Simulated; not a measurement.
# Rh4Te4Pr4, BLYP: a self-consistent calculation at fixed positions

Program: an electronic-structure code (development build), plane waves with its own PAW datasets. The cell is a known structure type with other elements put in, then strained and with its atoms displaced. It was generated, and needn't be a real material.

## Input

Lengths are in Å, energies in eV and positions fractional. Keys for the starting density, mixing and convergence are left out.

```yaml
crystal:
  lattice:
    - [7.614152, 0.028248, -0.058184]
    - [0.016284, 4.433497, 0.04885]
    - [-0.070105, 0.102106, 9.339292]
  atoms:
    - { symbol: Rh, position: [0.24783, 0.249396, 0.365507] }
    - { symbol: Rh, position: [0.233838, 0.751817, 0.877919] }
    - { symbol: Rh, position: [0.742558, 0.246612, 0.114667] }
    - { symbol: Rh, position: [0.739834, 0.755262, 0.627442] }
    - { symbol: Te, position: [0.113102, 0.235451, 0.059498] }
    - { symbol: Te, position: [0.37713, 0.751373, 0.559803] }
    - { symbol: Te, position: [0.634524, 0.247871, 0.455586] }
    - { symbol: Te, position: [0.866463, 0.763194, 0.948656] }
    - { symbol: Pr, position: [0.039145, 0.259502, 0.677062] }
    - { symbol: Pr, position: [0.47567, 0.768539, 0.17175] }
    - { symbol: Pr, position: [0.5346, 0.259772, 0.815794] }
    - { symbol: Pr, position: [0.953116, 0.760792, 0.306862] }
kpoints:
  mp_grid: { grid: [3, 4, 2], shift: [0.5, 0.5, 0.0] }
magnetization:
  spin_polarized: false
scf:
  occupations: { method: fermi_dirac }
  lower_state_search: "off"
hamiltonian:
  pseudopotentials: { kind: paw }
  xc: blyp
basis:
  ecutwfc: 420
```

## Result

- Free energy: -81478.6907 eV per cell, -6789.8909 eV per atom (its zero depends on the PAW datasets)
- Energy extrapolated to zero smearing: -81477.7213 eV per cell
- Valence electrons: 184
- k-points at the start of the run: 12
- Spin: not polarised

Electrons near each atom are the smooth valence density's integral over a sphere (radii in Å: Rh 1.40, Te 1.40, Pr 1.40). The spheres may overlap, only waves up to 11 Å⁻¹ are summed, and the values aren't ionic charges.

| Atom | Electrons |
|---|---|
| Rh 1 | 16.06 |
| Rh 2 | 16.11 |
| Rh 3 | 16.19 |
| Rh 4 | 16.16 |
| Te 5 | 14.15 |
| Te 6 | 14.13 |
| Te 7 | 14.15 |
| Te 8 | 14.17 |
| Pr 9 | 10.36 |
| Pr 10 | 10.38 |
| Pr 11 | 10.38 |
| Pr 12 | 10.38 |

Long-wave Fourier components of the smooth valence density, as its integral over the cell times exp(-iG·r), in electrons:

| h k l | d, Å | Re | Im |
|---|---|---|---|
| 0 0 1 | 9.337 | 2.57 | 0.65 |
| 1 0 0 | 7.613 | 0.29 | 3.32 |
| 1 0 -1 | 5.945 | 21.0 | 2.47 |
| 1 0 1 | 5.857 | 20.4 | -1.18 |
| 0 0 2 | 4.668 | 16.3 | -4.97 |
| 0 1 0 | 4.433 | 3.90 | -0.06 |
| 0 1 1 | 4.039 | -22.2 | -1.06 |
| 1 0 -2 | 4.007 | -27.2 | 1.20 |
| 0 1 -1 | 3.970 | 26.0 | 3.05 |
| 1 0 2 | 3.953 | 25.4 | 7.04 |
| 1 1 0 | 3.843 | 0.21 | -0.22 |
| 1 -1 0 | 3.818 | 1.52 | 1.41 |
| 2 0 0 | 3.807 | -24.6 | -5.89 |
| 1 1 1 | 3.568 | 8.63 | 3.71 |

This state isn't known to be the ground state.
